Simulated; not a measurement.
# RbSiH4, PBE: a self-consistent calculation at fixed positions

Program: an electronic-structure code (development build), plane waves with its own PAW datasets. The cell is a known structure type with other elements put in, at an estimated volume. It was generated, and needn't be a real material.

## Input

Lengths are in Å, energies in eV and positions fractional. Keys for the starting density, mixing and convergence are left out.

```yaml
crystal:
  lattice:
    - [2.828315, 2.705233, 0.0]
    - [2.828315, -2.705233, 0.0]
    - [0.0, 0.0, -4.120101]
  atoms:
    - { symbol: Rb, position: [0.0, 0.0, 0.0] }
    - { symbol: Si, position: [0.5, 0.5, 0.5] }
    - { symbol: H, position: [0.501, 0.259, 0.673] }
    - { symbol: H, position: [0.499, 0.741, 0.673] }
    - { symbol: H, position: [0.259, 0.501, 0.327] }
    - { symbol: H, position: [0.741, 0.499, 0.327] }
kpoints:
  mp_grid: { grid: [5, 5, 5], shift: [0.0, 0.0, 0.0] }
magnetization:
  spin_polarized: false
scf:
  occupations: { method: gaussian, width: 0.174 }
  lower_state_search: "off"
hamiltonian:
  pseudopotentials: { kind: paw }
  xc: pbe
basis:
  ecutwfc: 420
```

## Result

- Free energy: -3959.2374 eV per cell, -659.8729 eV per atom (its zero depends on the PAW datasets)
- Energy extrapolated to zero smearing: -3959.2238 eV per cell
- Valence electrons: 17
- k-points at the start of the run: 27
- Spin: not polarised

Electrons near each atom are the smooth valence density's integral over a sphere (radii in Å: Rb 1.40, Si 1.40, H 0.66). The spheres may overlap, only waves up to 11 Å⁻¹ are summed, and the values aren't ionic charges.

| Atom | Electrons |
|---|---|
| Rb 1 | 7.57 |
| Si 2 | 5.52 |
| H 3 | 0.95 |
| H 4 | 0.95 |
| H 5 | 0.95 |
| H 6 | 0.95 |

Long-wave Fourier components of the smooth valence density, as its integral over the cell times exp(-iG·r), in electrons:

| h k l | d, Å | Re | Im |
|---|---|---|---|
| 0 0 1 | 4.120 | 2.12 | 0.00 |
| 1 0 0 | 3.910 | 1.77 | 0.00 |
| 0 1 0 | 3.910 | 1.77 | 0.00 |
| 1 0 1 | 2.836 | 5.55 | -1.22 |
| 1 0 -1 | 2.836 | 5.55 | 1.22 |
| 0 1 1 | 2.836 | 5.55 | 1.22 |
| 0 1 -1 | 2.836 | 5.55 | -1.22 |
| 1 1 0 | 2.828 | 4.93 | 0.00 |
| 1 -1 0 | 2.705 | 4.52 | 0.00 |
| 1 1 1 | 2.332 | 2.21 | 0.00 |
| 1 1 -1 | 2.332 | 2.21 | 0.00 |
| 1 -1 1 | 2.261 | 2.13 | 0.00 |
| 1 -1 -1 | 2.261 | 2.13 | 0.00 |
| 0 0 2 | 2.060 | 0.97 | 0.00 |

This state isn't known to be the ground state.
